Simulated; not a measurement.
# Li3LaBi2Ca2H2Br2, a composed functional: a self-consistent calculation at fixed positions

Program: an electronic-structure code (development build), plane waves with its own PAW datasets. The cell is a stack of two films. It was generated, and needn't be a real material.

## Input

Lengths are in Å, energies in eV and positions fractional. Keys for the starting density, mixing and convergence are left out.

```yaml
crystal:
  lattice:
    - [8.340929, -0.060812, 0.034816]
    - [-0.586888, -4.319425, -0.003176]
    - [0.034379, 0.001184, 8.593071]
  atoms:
    - { symbol: Li, position: [0.358752, 0.962255, 0.370911] }
    - { symbol: Li, position: [0.072971, 0.302924, 0.383355] }
    - { symbol: Li, position: [0.340919, 0.397116, 0.159011] }
    - { symbol: La, position: [0.696427, 0.616467, 0.391498] }
    - { symbol: Bi, position: [0.070862, 0.75985, 0.195609] }
    - { symbol: Bi, position: [0.586339, 0.077467, 0.085834] }
    - { symbol: Ca, position: [0.410846, 0.869328, 0.657927] }
    - { symbol: Ca, position: [0.129209, 0.376504, 0.846054] }
    - { symbol: H, position: [0.264186, 0.298825, 0.636161] }
    - { symbol: H, position: [0.258157, 0.860506, 0.848459] }
    - { symbol: Br, position: [0.937573, 0.83008, 0.677757] }
    - { symbol: Br, position: [0.585562, 0.333665, 0.848805] }
kpoints:
  mp_grid: { grid: [2, 4, 2], shift: [0.5, 0.0, 0.0] }
magnetization:
  spin_polarized: false
scf:
  occupations: { method: fermi_dirac }
  lower_state_search: "off"
hamiltonian:
  pseudopotentials: { kind: paw }
  xc: { exchange: { rpw86: 0.67, slater: 0.33 }, correlation: vwn5 }
basis:
  ecutwfc: 420
```

## Result

- Free energy: -41033.6497 eV per cell, -3419.4708 eV per atom (its zero depends on the PAW datasets)
- Energy extrapolated to zero smearing: -41033.5620 eV per cell
- Valence electrons: 86
- k-points at the start of the run: 8
- Spin: not polarised

Electrons near each atom are the smooth valence density's integral over a sphere (radii in Å: Li 1.40, La 1.40, Bi 1.40, Ca 1.40, H 0.66, Br 1.40). The spheres may overlap, only waves up to 11 Å⁻¹ are summed, and the values aren't ionic charges.

| Atom | Electrons |
|---|---|
| Li 1 | 2.68 |
| Li 2 | 2.61 |
| Li 3 | 2.64 |
| La 4 | 8.15 |
| Bi 5 | 12.97 |
| Bi 6 | 13.08 |
| Ca 7 | 8.50 |
| Ca 8 | 8.39 |
| H 9 | 0.66 |
| H 10 | 0.69 |
| Br 11 | 6.09 |
| Br 12 | 6.32 |

Long-wave Fourier components of the smooth valence density, as its integral over the cell times exp(-iG·r), in electrons:

| h k l | d, Å | Re | Im |
|---|---|---|---|
| 0 0 1 | 8.593 | 7.67 | -4.89 |
| 1 0 0 | 8.273 | -4.32 | -3.33 |
| 1 0 1 | 5.984 | 2.42 | -4.54 |
| 1 0 -1 | 5.936 | -7.51 | 1.87 |
| 0 1 0 | 4.324 | 5.34 | 7.51 |
| 0 0 2 | 4.296 | -13.3 | -6.96 |
| 2 0 0 | 4.136 | 12.9 | -20.0 |
| 1 -1 0 | 4.050 | -11.6 | -9.28 |
| 0 1 -1 | 3.863 | -4.35 | -9.31 |
| 0 1 1 | 3.862 | 9.19 | -12.7 |
| 1 0 2 | 3.825 | -13.2 | 14.2 |
| 1 0 -2 | 3.800 | -9.33 | 4.85 |
| 2 0 1 | 3.739 | -5.23 | -17.2 |
| 2 0 -1 | 3.715 | 17.3 | -15.9 |

This state isn't known to be the ground state.
